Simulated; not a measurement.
# Ni6C2, r2SCAN +U: a self-consistent calculation at fixed positions

Program: an electronic-structure code (development build), plane waves with its own PAW datasets. The cell is a slab in vacuum. It was generated, and needn't be a real material.

## Input

Lengths are in Å, energies in eV and positions fractional. Keys for the starting density, mixing and convergence are left out.

```yaml
crystal:
  lattice:
    - [4.96433, 0.0, 0.0]
    - [2.050418, -4.065089, 0.0]
    - [0.0, 0.0, 20.34375971]
  atoms:
    - { symbol: Ni, position: [0.712034, 0.642784, 0.45105368] }
    - { symbol: Ni, position: [0.466323, 0.770949, 0.58218146] }
    - { symbol: Ni, position: [0.589587, 0.153152, 0.50374671] }
    - { symbol: Ni, position: [0.229527, 0.215677, 0.41781854] }
    - { symbol: Ni, position: [0.125528, 0.771844, 0.47472645] }
    - { symbol: Ni, position: [0.074627, 0.301963, 0.53664743] }
    - { symbol: C, position: [0.844311, 0.743242, 0.51865151] }
    - { symbol: C, position: [0.525277, 0.390602, 0.43114907] }
kpoints:
  mp_grid: { grid: [4, 5, 1], shift: [0.5, 0.5, 0.0] }
magnetization:
  spin_polarized: false
scf:
  occupations: { method: fermi_dirac, width: 0.0285 }
  lower_state_search: "off"
hamiltonian:
  pseudopotentials: { kind: paw }
  xc: r2scan
  hubbard:
    projectors: all-electron-ortho-atomic
    sites: [{ species: Ni, l: d, u_eff: 6.47 }]
efield:
  axis: 3
  dipole_correction: true
basis:
  ecutwfc: 500
```

## Result

- Free energy: -35548.2239 eV per cell, -4443.5280 eV per atom (its zero depends on the PAW datasets)
- Energy extrapolated to zero smearing: -35548.2187 eV per cell
- Valence electrons: 116
- k-points at the start of the run: 10
- Spin: not polarised

Electrons near each atom are the smooth valence density's integral over a sphere (radii in Å: Ni 1.38, C 1.06). The spheres may overlap, only waves up to 11 Å⁻¹ are summed, and the values aren't ionic charges.

| Atom | Electrons |
|---|---|
| Ni 1 | 18.64 |
| Ni 2 | 17.24 |
| Ni 3 | 18.60 |
| Ni 4 | 17.61 |
| Ni 5 | 18.24 |
| Ni 6 | 17.88 |
| C 7 | 4.43 |
| C 8 | 3.74 |

Eigenvalues of the Hubbard occupation matrices (for one spin):

- Ni 1 3d: 0.80 0.83 0.90 0.96 0.97
- Ni 2 3d: 0.68 0.96 0.97 0.97 0.98
- Ni 3 3d: 0.76 0.84 0.92 0.96 0.97
- Ni 4 3d: 0.67 0.95 0.95 0.96 0.98
- Ni 5 3d: 0.80 0.87 0.91 0.94 0.97
- Ni 6 3d: 0.75 0.91 0.95 0.96 0.97

Long-wave Fourier components of the smooth valence density, as its integral over the cell times exp(-iG·r), in electrons:

| h k l | d, Å | Re | Im |
|---|---|---|---|
| 0 0 1 | 20.344 | -109 | -4.96 |
| 0 0 2 | 10.172 | 88.3 | 9.00 |
| 0 0 3 | 6.781 | -60.4 | -11.5 |
| 0 0 4 | 5.086 | 31.6 | 12.1 |
| 1 0 0 | 4.432 | -6.55 | -10.3 |
| 1 0 1 | 4.331 | 2.98 | 3.59 |
| 1 0 -1 | 4.331 | 6.69 | 13.1 |
| 0 0 5 | 4.069 | -7.71 | -11.2 |
| 0 1 0 | 4.065 | -0.77 | 1.36 |
| 1 0 2 | 4.063 | 2.29 | 4.67 |
| 1 0 -2 | 4.063 | -2.93 | -10.7 |
| 1 1 0 | 4.035 | -22.0 | -15.6 |
| 0 1 1 | 3.986 | -5.57 | 0.89 |
| 0 1 -1 | 3.986 | 6.91 | -3.10 |

This state isn't known to be the ground state.
